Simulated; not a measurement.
# W3Al6, PBEsol +U: a self-consistent calculation at fixed positions

Program: an electronic-structure code (development build), plane waves with its own PAW datasets. The cell is a slab in vacuum. It was generated, and needn't be a real material.

## Input

Lengths are in Å, energies in eV and positions fractional. Keys for the starting density, mixing and convergence are left out.

```yaml
crystal:
  lattice:
    - [4.599644, 0.0, 0.0]
    - [-2.287885, 3.912319, 0.0]
    - [0.0, 0.0, 21.44127257]
  atoms:
    - { symbol: W, position: [0.507141, 0.483636, 0.49819156] }
    - { symbol: W, position: [0.011224, 0.504905, 0.39643169] }
    - { symbol: W, position: [0.502954, 0.996039, 0.60000603] }
    - { symbol: Al, position: [0.817714, 0.13182, 0.49985049] }
    - { symbol: Al, position: [0.684158, 0.836544, 0.4000638] }
    - { symbol: Al, position: [0.873997, 0.663373, 0.60356831] }
    - { symbol: Al, position: [0.189789, 0.819304, 0.49911637] }
    - { symbol: Al, position: [0.31844, 0.156951, 0.39870926] }
    - { symbol: Al, position: [0.172924, 0.296095, 0.6009398] }
kpoints:
  mp_grid: { grid: [5, 5, 1], shift: [0.5, 0.5, 0.0] }
magnetization:
  spin_polarized: false
scf:
  occupations: { method: cold, width: 0.1887 }
hamiltonian:
  pseudopotentials: { kind: paw }
  xc: pbesol
  hubbard:
    projectors: all-electron-ortho-atomic
    sites: [{ species: W, l: d, u_eff: 3.43 }]
efield:
  axis: 3
  dipole_correction: true
basis:
  ecutwfc: 420
```

## Result

- Free energy: -33897.8963 eV per cell, -3766.4329 eV per atom (its zero depends on the PAW datasets)
- Energy extrapolated to zero smearing: -33897.8967 eV per cell
- Valence electrons: 60
- k-points at the start of the run: 13
- Spin: not polarised

Electrons near each atom are the smooth valence density's integral over a sphere (radii in Å: W 1.40, Al 1.40). The spheres may overlap, only waves up to 11 Å⁻¹ are summed, and the values aren't ionic charges.

| Atom | Electrons |
|---|---|
| W 1 | 12.90 |
| W 2 | 12.65 |
| W 3 | 12.74 |
| Al 4 | 2.97 |
| Al 5 | 2.68 |
| Al 6 | 2.58 |
| Al 7 | 2.99 |
| Al 8 | 2.68 |
| Al 9 | 2.62 |

Eigenvalues of the Hubbard occupation matrices (for one spin):

- W 1 5d: 0.47 0.51 0.58 0.59 0.65
- W 2 5d: 0.41 0.53 0.56 0.60 0.64
- W 3 5d: 0.39 0.54 0.59 0.61 0.64

Long-wave Fourier components of the smooth valence density, as its integral over the cell times exp(-iG·r), in electrons:

| h k l | d, Å | Re | Im |
|---|---|---|---|
| 0 0 1 | 21.441 | -51.2 | -0.37 |
| 0 0 2 | 10.721 | 29.4 | 0.47 |
| 0 0 3 | 7.147 | -5.69 | -0.23 |
| 0 0 4 | 5.360 | -9.78 | -0.14 |
| 0 0 5 | 4.288 | 12.9 | 0.33 |
| 1 0 0 | 3.971 | -8.20 | -0.34 |
| 1 -1 0 | 3.960 | -8.29 | -0.77 |
| 0 1 0 | 3.912 | -7.67 | -0.36 |
| 1 0 1 | 3.904 | 7.97 | -9.41 |
| 1 0 -1 | 3.904 | 8.71 | 9.77 |
| 1 -1 1 | 3.894 | 5.23 | 0.76 |
| 1 -1 -1 | 3.894 | 4.87 | 0.88 |
| 0 1 1 | 3.849 | 7.68 | 10.2 |
| 0 1 -1 | 3.849 | 7.45 | -9.38 |

This state isn't known to be the ground state.
